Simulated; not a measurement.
# CuO6SeCr2, revPBE: a self-consistent calculation at fixed positions

Program: an electronic-structure code (development build), plane waves with its own PAW datasets. The cell is a known structure type with other elements put in, at an estimated volume. It was generated, and needn't be a real material.

## Input

Lengths are in Å, energies in eV and positions fractional. Keys for the starting density, mixing and convergence are left out.

```yaml
crystal:
  lattice:
    - [0.0, 4.880126, 0.0]
    - [4.880126, 0.0, 0.0]
    - [2.440063, 2.440063, -3.772336]
  atoms:
    - { symbol: Cu, position: [0.0, 0.0, 0.0] }
    - { symbol: O, position: [0.244, 0.263, 0.0] }
    - { symbol: O, position: [0.263, 0.756, 0.0] }
    - { symbol: O, position: [0.756, 0.737, 0.0] }
    - { symbol: O, position: [0.737, 0.244, 0.0] }
    - { symbol: Se, position: [0.5, 0.5, 0.0] }
    - { symbol: O, position: [0.281, 0.281, 0.438] }
    - { symbol: O, position: [0.719, 0.719, 0.562] }
    - { symbol: Cr, position: [0.75, 0.25, 0.5] }
    - { symbol: Cr, position: [0.25, 0.75, 0.5] }
kpoints:
  mp_grid: { grid: [5, 5, 5], shift: [0.0, 0.0, 0.5] }
magnetization:
  spin_polarized: false
scf:
  occupations: { method: methfessel_paxton, width: 0.0582 }
  lower_state_search: "off"
hamiltonian:
  pseudopotentials: { kind: paw }
  xc: revpbe
basis:
  ecutwfc: 420
```

## Result

- Free energy: -22256.5151 eV per cell, -2225.6515 eV per atom (its zero depends on the PAW datasets)
- Energy extrapolated to zero smearing: -22256.5164 eV per cell
- Valence electrons: 99
- k-points at the start of the run: 21
- Spin: not polarised

Electrons near each atom are the smooth valence density's integral over a sphere (radii in Å: Cu 1.40, O 0.95, Se 1.40, Cr 1.40). The spheres may overlap, only waves up to 11 Å⁻¹ are summed, and the values aren't ionic charges.

| Atom | Electrons |
|---|---|
| Cu 1 | 20.90 |
| O 2 | 5.93 |
| O 3 | 5.93 |
| O 4 | 5.93 |
| O 5 | 5.93 |
| Se 6 | 19.72 |
| O 7 | 5.89 |
| O 8 | 5.89 |
| Cr 9 | 12.77 |
| Cr 10 | 12.77 |

Long-wave Fourier components of the smooth valence density, as its integral over the cell times exp(-iG·r), in electrons:

| h k l | d, Å | Re | Im |
|---|---|---|---|
| 0 1 0 | 4.098 | 1.35 | 0.00 |
| 0 1 1 | 4.098 | 1.35 | 0.00 |
| 1 0 0 | 4.098 | 1.35 | 0.00 |
| 1 0 1 | 4.098 | 1.35 | 0.00 |
| 0 0 1 | 3.772 | 17.4 | 0.00 |
| 1 1 1 | 3.451 | 16.0 | 0.00 |
| 1 -1 0 | 3.451 | 16.0 | 0.00 |
| 1 1 0 | 2.546 | 32.1 | 0.00 |
| 1 1 2 | 2.546 | 32.1 | 0.00 |
| 1 -1 1 | 2.546 | 32.1 | 0.00 |
| 1 -1 -1 | 2.546 | 32.1 | 0.00 |
| 0 2 1 | 2.440 | 30.7 | 0.00 |
| 2 0 1 | 2.440 | 30.7 | 0.00 |
| 0 1 2 | 2.236 | 7.30 | 0.00 |

This state isn't known to be the ground state.
